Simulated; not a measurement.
# Zn2CuAu, PBE0: a self-consistent calculation at fixed positions

Program: an electronic-structure code (development build), plane waves with its own PAW datasets. The cell is a known structure type with other elements put in, at an estimated volume. It was generated, and needn't be a real material.

## Input

Lengths are in Å, energies in eV and positions fractional. Keys for the starting density, mixing and convergence are left out.

```yaml
crystal:
  lattice:
    - [0.0, 3.009615, 3.009615]
    - [3.009615, 0.0, 3.009615]
    - [3.009615, 3.009615, 0.0]
  atoms:
    - { symbol: Zn, position: [0.25, 0.25, 0.25] }
    - { symbol: Zn, position: [0.75, 0.75, 0.75] }
    - { symbol: Cu, position: [0.0, 0.0, 0.0] }
    - { symbol: Au, position: [0.5, 0.5, 0.5] }
kpoints:
  mp_grid: { grid: [3, 3, 3], shift: [0, 0, 0] }
magnetization:
  spin_polarized: false
scf:
  occupations: { method: fermi_dirac, width: 0.0509 }
hamiltonian:
  pseudopotentials: { kind: paw }
  xc: pbe0
basis:
  ecutwfc: 420
```

## Result

The hybrid ran on the mesh above. Its free energy and density were then corrected to a 5×5×5 mesh, by adding the change that a PBE run showed between the two meshes.

- Free energy: -26412.3704 eV per cell, -6603.0926 eV per atom (its zero depends on the PAW datasets)
- Valence electrons: 62
- k-points at the start of the run: 4
- Spin: not polarised

Electrons near each atom are the smooth valence density's integral over a sphere (radii in Å: Zn 1.40, Cu 1.40, Au 1.40). The spheres may overlap, only waves up to 11 Å⁻¹ are summed, and the values aren't ionic charges.

| Atom | Electrons |
|---|---|
| Zn 1 | 11.59 |
| Zn 2 | 11.59 |
| Cu 3 | 18.72 |
| Au 4 | 18.18 |

Long-wave Fourier components of the smooth valence density, as its integral over the cell times exp(-iG·r), in electrons:

| h k l | d, Å | Re | Im |
|---|---|---|---|
| 0 0 1 | 3.475 | 2.36 | 0.00 |
| 0 1 0 | 3.475 | 2.36 | 0.00 |
| 1 0 0 | 3.475 | 2.36 | 0.00 |
| 1 1 1 | 3.475 | 2.36 | 0.00 |
| 0 1 1 | 3.010 | 9.46 | 0.00 |
| 1 0 1 | 3.010 | 9.46 | 0.00 |
| 1 1 0 | 3.010 | 9.46 | 0.00 |
| 0 1 -1 | 2.128 | 33.2 | 0.00 |
| 1 0 -1 | 2.128 | 33.2 | 0.00 |
| 1 1 2 | 2.128 | 33.2 | 0.00 |
| 1 2 1 | 2.128 | 33.2 | 0.00 |
| 1 -1 0 | 2.128 | 33.2 | 0.00 |
| 2 1 1 | 2.128 | 33.2 | 0.00 |
| 1 1 -1 | 1.815 | 4.69 | 0.00 |

This state isn't known to be the ground state.
